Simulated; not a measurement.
# Si4Ce2, PBE: a self-consistent calculation at fixed positions

Program: an electronic-structure code (development build), plane waves with its own PAW datasets. The cell is a known structure type with other elements put in, then strained and with its atoms displaced. It was generated, and needn't be a real material.

## Input

Lengths are in Å, energies in eV and positions fractional. Keys for the starting density, mixing and convergence are left out.

```yaml
crystal:
  lattice:
    - [-0.007985, 4.243241, 0.004558]
    - [4.154998, -0.007985, 0.014776]
    - [2.048618, 2.109951, -7.102704]
  atoms:
    - { symbol: Si, position: [0.434814, 0.416155, 0.163996] }
    - { symbol: Si, position: [0.142571, 0.673223, 0.70051] }
    - { symbol: Si, position: [0.318913, 0.835798, 0.344273] }
    - { symbol: Si, position: [0.627857, 0.552901, 0.836319] }
    - { symbol: Ce, position: [0.031902, 0.036403, 0.005401] }
    - { symbol: Ce, position: [0.722587, 0.273836, 0.502013] }
kpoints:
  mp_grid: { grid: [5, 5, 3], shift: [0.0, 0.5, 0.0] }
magnetization:
  spin_polarized: false
scf:
  occupations: { method: fermi_dirac }
  lower_state_search: "off"
hamiltonian:
  pseudopotentials: { kind: paw }
  xc: pbe
basis:
  ecutwfc: 420
```

## Result

- Free energy: -15697.8262 eV per cell, -2616.3044 eV per atom (its zero depends on the PAW datasets)
- Energy extrapolated to zero smearing: -15697.6510 eV per cell
- Valence electrons: 40
- k-points at the start of the run: 38
- Spin: not polarised

Electrons near each atom are the smooth valence density's integral over a sphere (radii in Å: Si 1.40, Ce 1.40). The spheres may overlap, only waves up to 11 Å⁻¹ are summed, and the values aren't ionic charges.

| Atom | Electrons |
|---|---|
| Si 1 | 3.52 |
| Si 2 | 3.59 |
| Si 3 | 3.42 |
| Si 4 | 3.68 |
| Ce 5 | 9.38 |
| Ce 6 | 9.33 |

Long-wave Fourier components of the smooth valence density, as its integral over the cell times exp(-iG·r), in electrons:

| h k l | d, Å | Re | Im |
|---|---|---|---|
| 0 0 1 | 7.112 | 0.55 | 0.19 |
| 1 0 0 | 4.069 | 2.75 | 2.65 |
| 1 0 1 | 4.064 | 4.25 | -4.22 |
| 0 1 0 | 3.996 | 2.08 | -5.15 |
| 0 1 1 | 3.981 | 3.82 | 1.35 |
| 0 0 2 | 3.556 | 8.23 | 0.05 |
| 1 0 -1 | 3.165 | 6.06 | -6.03 |
| 1 0 2 | 3.159 | 3.69 | 3.88 |
| 0 1 -1 | 3.136 | 5.13 | 3.96 |
| 0 1 2 | 3.114 | 3.75 | -6.51 |
| 1 -1 0 | 2.974 | 0.14 | -2.29 |
| 1 1 1 | 2.963 | -0.47 | -2.19 |
| 1 -1 1 | 2.748 | 9.24 | 0.84 |
| 1 1 0 | 2.742 | 8.78 | -1.51 |

This state isn't known to be the ground state.
